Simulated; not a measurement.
# Y, LDA: a self-consistent calculation at fixed positions

Program: an electronic-structure code (development build), plane waves with its own PAW datasets. The system is an isolated atom, molecule or cluster in a periodic box.

## Input

Lengths are in Å, energies in eV and positions fractional. Keys for the starting density, mixing and convergence are left out.

```yaml
crystal:
  lattice:
    - [8.751971, 0.0, 0.0]
    - [0.0, 8.751971, 0.0]
    - [0.0, 0.0, 8.751971]
  atoms:
    - { symbol: "Y", position: [0.5, 0.5, 0.5], spin: -0.05 }
kpoints:
  mp_grid: { grid: [1, 1, 1], shift: [0.0, 0.0, 0.0] }
magnetization:
  spin_polarized: true
scf:
  occupations: { method: fermi_dirac, width: 0.0238 }
hamiltonian:
  pseudopotentials: { kind: paw }
  xc: lda
basis:
  ecutwfc: 420
```

## Result

- Free energy: -3740.7739 eV per cell, -3740.7739 eV per atom (its zero depends on the PAW datasets)
- Valence electrons: 11
- Spin: collinear
- Total spin moment of the cell: about -1.0 μB

Electrons near each atom are the smooth valence density's integral over a sphere (radii in Å: Y 1.40). The spheres may overlap, only waves up to 11 Å⁻¹ are summed, and the values aren't ionic charges. The spin moments are the program's own, from other spheres that don't overlap.

| Atom | Electrons | Spin moment, μB |
|---|---|---|
| Y 1 | 8.69 | -1.00 |

Long-wave Fourier components of the smooth valence density, as its integral over the cell times exp(-iG·r), in electrons:

| h k l | d, Å | Re | Im |
|---|---|---|---|
| 0 0 1 | 8.752 | -9.67 | 0.00 |
| 0 1 0 | 8.752 | -9.67 | 0.00 |
| 1 0 0 | 8.752 | -9.67 | 0.00 |
| 0 1 1 | 6.189 | 8.65 | 0.00 |
| 0 1 -1 | 6.189 | 8.65 | 0.00 |
| 1 0 1 | 6.189 | 8.65 | 0.00 |
| 1 0 -1 | 6.189 | 8.65 | 0.00 |
| 1 1 0 | 6.189 | 8.65 | 0.00 |
| 1 -1 0 | 6.189 | 8.65 | 0.00 |
| 1 1 1 | 5.053 | -7.84 | 0.00 |
| 1 1 -1 | 5.053 | -7.84 | 0.00 |
| 1 -1 1 | 5.053 | -7.84 | 0.00 |
| 1 -1 -1 | 5.053 | -7.84 | 0.00 |
| 0 0 2 | 4.376 | 7.27 | 0.00 |

This state isn't known to be the ground state.
